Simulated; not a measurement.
# Cd4As4Na4, PBE: a self-consistent calculation at fixed positions

Program: an electronic-structure code (development build), plane waves with its own PAW datasets. The cell is disordered. It was generated, and needn't be a real material.

## Input

Lengths are in Å, energies in eV and positions fractional. Keys for the starting density, mixing and convergence are left out.

```yaml
crystal:
  lattice:
    - [6.814927, -1.127427, 0.673853]
    - [1.082018, 6.387777, 0.001449]
    - [-0.12769, -0.191096, 6.281607]
  atoms:
    - { symbol: Cd, position: [0.043394, 0.487241, 0.741918] }
    - { symbol: Cd, position: [0.418681, 0.962393, 0.262597] }
    - { symbol: Cd, position: [0.118704, 0.237389, 0.170791] }
    - { symbol: Cd, position: [0.373924, 0.141708, 0.791895] }
    - { symbol: As, position: [0.479414, 0.350139, 0.42896] }
    - { symbol: As, position: [0.010814, 0.740619, 0.166533] }
    - { symbol: As, position: [0.147473, 0.868019, 0.58473] }
    - { symbol: As, position: [0.8296, 0.479111, 0.401947] }
    - { symbol: Na, position: [0.79961, 0.041173, 0.435705] }
    - { symbol: Na, position: [0.372536, 0.572211, 0.006015] }
    - { symbol: Na, position: [0.740122, 0.813905, 0.862629] }
    - { symbol: Na, position: [0.726044, 0.279058, 0.014313] }
kpoints:
  mp_grid: { grid: [3, 3, 3], shift: [0.0, 0.0, 0.0] }
magnetization:
  spin_polarized: false
scf:
  occupations: { method: fermi_dirac }
  lower_state_search: "off"
hamiltonian:
  pseudopotentials: { kind: paw }
  xc: pbe
basis:
  ecutwfc: 420
```

## Result

- Free energy: -58387.4374 eV per cell, -4865.6198 eV per atom (its zero depends on the PAW datasets)
- Energy extrapolated to zero smearing: -58387.3615 eV per cell
- Valence electrons: 176
- k-points at the start of the run: 14
- Spin: not polarised

Electrons near each atom are the smooth valence density's integral over a sphere (radii in Å: Cd 1.40, As 1.40, Na 1.40). The spheres may overlap, only waves up to 11 Å⁻¹ are summed, and the values aren't ionic charges.

| Atom | Electrons |
|---|---|
| Cd 1 | 18.73 |
| Cd 2 | 18.77 |
| Cd 3 | 18.74 |
| Cd 4 | 18.75 |
| As 5 | 13.94 |
| As 6 | 13.89 |
| As 7 | 13.90 |
| As 8 | 14.03 |
| Na 9 | 8.40 |
| Na 10 | 8.36 |
| Na 11 | 8.31 |
| Na 12 | 8.36 |

Long-wave Fourier components of the smooth valence density, as the integral over the cell of the density times exp(-iG·r), in electrons:

| h k l | d, Å | Re | Im |
|---|---|---|---|
| 1 0 0 | 6.917 | 12.3 | -22.8 |
| 0 1 0 | 6.475 | 1.63 | -17.6 |
| 0 0 1 | 6.261 | -3.09 | -15.0 |
| 1 0 1 | 4.844 | 5.87 | -4.19 |
| 1 1 0 | 4.743 | -29.8 | 2.40 |
| 1 -1 0 | 4.712 | -18.0 | -32.1 |
| 0 1 -1 | 4.579 | 1.62 | 8.17 |
| 1 0 -1 | 4.463 | -5.15 | -9.00 |
| 0 1 1 | 4.427 | -3.77 | -9.20 |
| 1 -1 1 | 3.919 | 8.51 | 18.4 |
| 1 1 1 | 3.840 | -28.7 | -12.3 |
| 1 1 -1 | 3.724 | 3.51 | 11.9 |
| 1 -1 -1 | 3.627 | 4.39 | 21.6 |
| 2 0 0 | 3.458 | 14.2 | 13.3 |

This state isn't known to be the ground state.
